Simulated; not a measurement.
# LaCoO3, revPBE: a self-consistent calculation at fixed positions

Program: an electronic-structure code (development build), plane waves with its own PAW datasets. The cell is strained, with displaced atoms. It was generated, and needn't be a real material.

## Input

Lengths are in Å, energies in eV and positions fractional. Keys for the starting density, mixing and convergence are left out.

```yaml
crystal:
  lattice:
    - [3.74116, -0.004908, -0.010981]
    - [-0.004908, 3.771853, 0.003096]
    - [-0.010981, 0.003096, 3.766335]
  atoms:
    - { symbol: La, position: [0.009683, 0.97176, 0.988735] }
    - { symbol: Co, position: [0.495875, 0.488876, 0.484824] }
    - { symbol: O, position: [0.518458, 0.52757, 0.987577] }
    - { symbol: O, position: [0.006195, 0.478639, 0.511585] }
    - { symbol: O, position: [0.489515, 0.971817, 0.502573] }
kpoints:
  mp_grid: { grid: [5, 5, 5], shift: [0.5, 0.5, 0.5] }
magnetization:
  spin_polarized: false
scf:
  occupations: { method: fermi_dirac }
  lower_state_search: "off"
hamiltonian:
  pseudopotentials: { kind: paw }
  xc: revpbe
basis:
  ecutwfc: 420
```

## Result

- Free energy: -13095.6537 eV per cell, -2619.1307 eV per atom (its zero depends on the PAW datasets)
- Energy extrapolated to zero smearing: -13095.6038 eV per cell
- Valence electrons: 46
- k-points at the start of the run: 63
- Spin: not polarised

Electrons near each atom are the smooth valence density's integral over a sphere (radii in Å: La 1.40, Co 1.39, O 0.95). The spheres may overlap, only waves up to 11 Å⁻¹ are summed, and the values aren't ionic charges.

| Atom | Electrons |
|---|---|
| La 1 | 8.23 |
| Co 2 | 18.25 |
| O 3 | 5.74 |
| O 4 | 5.75 |
| O 5 | 5.75 |

Long-wave Fourier components of the smooth valence density, as the integral over the cell of the density times exp(-iG·r), in electrons:

| h k l | d, Å | Re | Im |
|---|---|---|---|
| 0 1 0 | 3.772 | -13.2 | 1.12 |
| 0 0 1 | 3.766 | -13.1 | -0.06 |
| 1 0 0 | 3.741 | -13.1 | -0.64 |
| 0 1 1 | 2.667 | 10.6 | 2.73 |
| 0 1 -1 | 2.663 | 10.9 | 1.14 |
| 1 0 -1 | 2.662 | 10.8 | -0.24 |
| 1 -1 0 | 2.660 | 10.7 | 0.14 |
| 1 1 0 | 2.653 | 10.6 | -1.09 |
| 1 0 1 | 2.647 | 10.6 | 2.29 |
| 1 -1 -1 | 2.178 | 1.83 | 0.12 |
| 1 1 -1 | 2.172 | 1.43 | 0.30 |
| 1 -1 1 | 2.167 | 1.63 | -1.66 |
| 1 1 1 | 2.166 | 1.78 | -1.49 |
| 0 2 0 | 1.886 | 17.9 | 2.40 |

This state isn't known to be the ground state. Spin polarisation was switched off, and a magnetic state may lie much lower.
